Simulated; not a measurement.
# O7In2Ge2, r2SCAN: a self-consistent calculation at fixed positions

Program: an electronic-structure code (development build), plane waves with its own PAW datasets. The cell matches entry 1530944 of the Crystallography Open Database, at 1.043 times its volume per atom.

## Input

Lengths are in Å, energies in eV and positions fractional. Keys for the starting density, mixing and convergence are left out.

```yaml
crystal:
  lattice:
    - [-3.341898, 0.0, 4.422057]
    - [1.03538, -4.871058, 0.0]
    - [3.341898, 0.0, 4.422057]
  atoms:
    - { symbol: O, position: [0.0, 0.0, 0.0] }
    - { symbol: O, position: [0.59, 0.782, 0.41] }
    - { symbol: O, position: [0.41, 0.218, 0.59] }
    - { symbol: O, position: [0.922, 0.289, 0.402] }
    - { symbol: O, position: [0.402, 0.711, 0.922] }
    - { symbol: O, position: [0.078, 0.711, 0.598] }
    - { symbol: O, position: [0.598, 0.289, 0.078] }
    - { symbol: In, position: [0.307, 0.5, 0.307] }
    - { symbol: In, position: [0.693, 0.5, 0.693] }
    - { symbol: Ge, position: [0.768, 0.092, 0.232] }
    - { symbol: Ge, position: [0.232, 0.908, 0.768] }
kpoints:
  mp_grid: { grid: [4, 4, 4], shift: [0.0, 0.0, 0.0] }
magnetization:
  spin_polarized: false
scf:
  occupations: { method: fermi_dirac, width: 0.0745 }
  lower_state_search: "off"
hamiltonian:
  pseudopotentials: { kind: paw }
  xc: r2scan
basis:
  ecutwfc: 500
```

## Result

- Free energy: -23811.4505 eV per cell, -2164.6773 eV per atom (its zero depends on the PAW datasets)
- Energy extrapolated to zero smearing: -23811.4505 eV per cell
- Valence electrons: 96
- k-points at the start of the run: 24
- Spin: not polarised

Electrons near each atom are the smooth valence density's integral over a sphere (radii in Å: O 0.95, In 1.40, Ge 1.40). The spheres may overlap, only waves up to 11 Å⁻¹ are summed, and the values aren't ionic charges.

| Atom | Electrons |
|---|---|
| O 1 | 5.95 |
| O 2 | 5.82 |
| O 3 | 5.82 |
| O 4 | 5.81 |
| O 5 | 5.81 |
| O 6 | 5.81 |
| O 7 | 5.81 |
| In 8 | 11.44 |
| In 9 | 11.44 |
| Ge 10 | 15.18 |
| Ge 11 | 15.18 |

Long-wave Fourier components of the smooth valence density, as its integral over the cell times exp(-iG·r), in electrons:

| h k l | d, Å | Re | Im |
|---|---|---|---|
| 0 0 1 | 5.257 | -7.68 | 0.00 |
| 1 0 0 | 5.257 | -7.68 | 0.00 |
| 0 1 0 | 4.871 | 1.65 | 0.00 |
| 1 0 1 | 4.422 | 14.4 | 0.00 |
| 0 1 1 | 3.914 | -5.06 | 0.00 |
| 1 -1 0 | 3.914 | -5.06 | 0.00 |
| 0 1 -1 | 3.308 | 26.0 | 0.00 |
| 1 1 0 | 3.308 | 26.0 | 0.00 |
| 1 1 1 | 3.274 | 37.3 | 0.00 |
| 1 -1 1 | 3.274 | 37.3 | 0.00 |
| 1 0 -1 | 3.269 | -13.4 | 0.00 |
| 1 -1 -1 | 3.020 | -33.4 | 0.00 |
| 1 0 2 | 2.687 | 10.1 | 0.00 |
| 2 0 1 | 2.687 | 10.1 | 0.00 |

This state isn't known to be the ground state.
